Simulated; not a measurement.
# B8Ir2, PBE: a self-consistent calculation at fixed positions

Program: an electronic-structure code (development build), plane waves with its own PAW datasets. The cell is a known structure type with other elements put in, at an estimated volume. It was generated, and needn't be a real material.

## Input

Lengths are in Å, energies in eV and positions fractional. Keys for the starting density, mixing and convergence are left out.

```yaml
crystal:
  lattice:
    - [-3.039962, 3.039962, 2.794184]
    - [3.039962, -3.039962, 2.794184]
    - [3.039962, 3.039962, -2.794184]
  atoms:
    - { symbol: B, position: [0.2351, 0.9308, 0.3043] }
    - { symbol: B, position: [0.6808, 0.8765, 0.1957] }
    - { symbol: B, position: [0.6265, 0.9308, 0.6957] }
    - { symbol: B, position: [0.6808, 0.4851, 0.8043] }
    - { symbol: B, position: [0.5149, 0.3192, 0.1957] }
    - { symbol: B, position: [0.0692, 0.7649, 0.6957] }
    - { symbol: B, position: [0.1235, 0.3192, 0.8043] }
    - { symbol: B, position: [0.0692, 0.3735, 0.3043] }
    - { symbol: Ir, position: [0.0, 0.0, 0.0] }
    - { symbol: Ir, position: [0.75, 0.25, 0.5] }
kpoints:
  mp_grid: { grid: [5, 5, 4], shift: [0.5, 0.5, 0.0] }
magnetization:
  spin_polarized: false
scf:
  occupations: { method: fermi_dirac }
  lower_state_search: "off"
hamiltonian:
  pseudopotentials: { kind: paw }
  xc: pbe
basis:
  ecutwfc: 420
```

## Result

- Free energy: -25099.3301 eV per cell, -2509.9330 eV per atom (its zero depends on the PAW datasets)
- Energy extrapolated to zero smearing: -25099.2398 eV per cell
- Valence electrons: 58
- k-points at the start of the run: 33
- Spin: not polarised

Electrons near each atom are the smooth valence density's integral over a sphere (radii in Å: B 1.15, Ir 1.40). The spheres may overlap, only waves up to 11 Å⁻¹ are summed, and the values aren't ionic charges.

| Atom | Electrons |
|---|---|
| B 1 | 2.93 |
| B 2 | 2.93 |
| B 3 | 2.93 |
| B 4 | 2.93 |
| B 5 | 2.93 |
| B 6 | 2.93 |
| B 7 | 2.93 |
| B 8 | 2.93 |
| Ir 9 | 17.59 |
| Ir 10 | 17.59 |

Long-wave Fourier components of the smooth valence density, as its integral over the cell times exp(-iG·r), in electrons:

| h k l | d, Å | Re | Im |
|---|---|---|---|
| 0 1 0 | 4.114 | 12.7 | -12.7 |
| 0 1 -1 | 4.114 | 12.7 | 12.7 |
| 1 0 0 | 4.114 | 12.7 | 12.7 |
| 1 0 -1 | 4.114 | 12.7 | -12.7 |
| 1 -1 -1 | 3.040 | 21.4 | 0.00 |
| 1 -1 1 | 3.040 | 21.4 | 0.00 |
| 0 1 1 | 2.445 | 6.46 | 6.46 |
| 1 -2 0 | 2.445 | 6.46 | -6.46 |
| 1 -2 1 | 2.445 | 6.46 | 6.46 |
| 2 -1 -1 | 2.445 | 6.46 | 6.46 |
| 0 1 -2 | 2.445 | 6.46 | -6.46 |
| 1 0 1 | 2.445 | 6.46 | -6.46 |
| 1 0 -2 | 2.445 | 6.46 | 6.46 |
| 2 -1 0 | 2.445 | 6.46 | -6.46 |

This state isn't known to be the ground state.
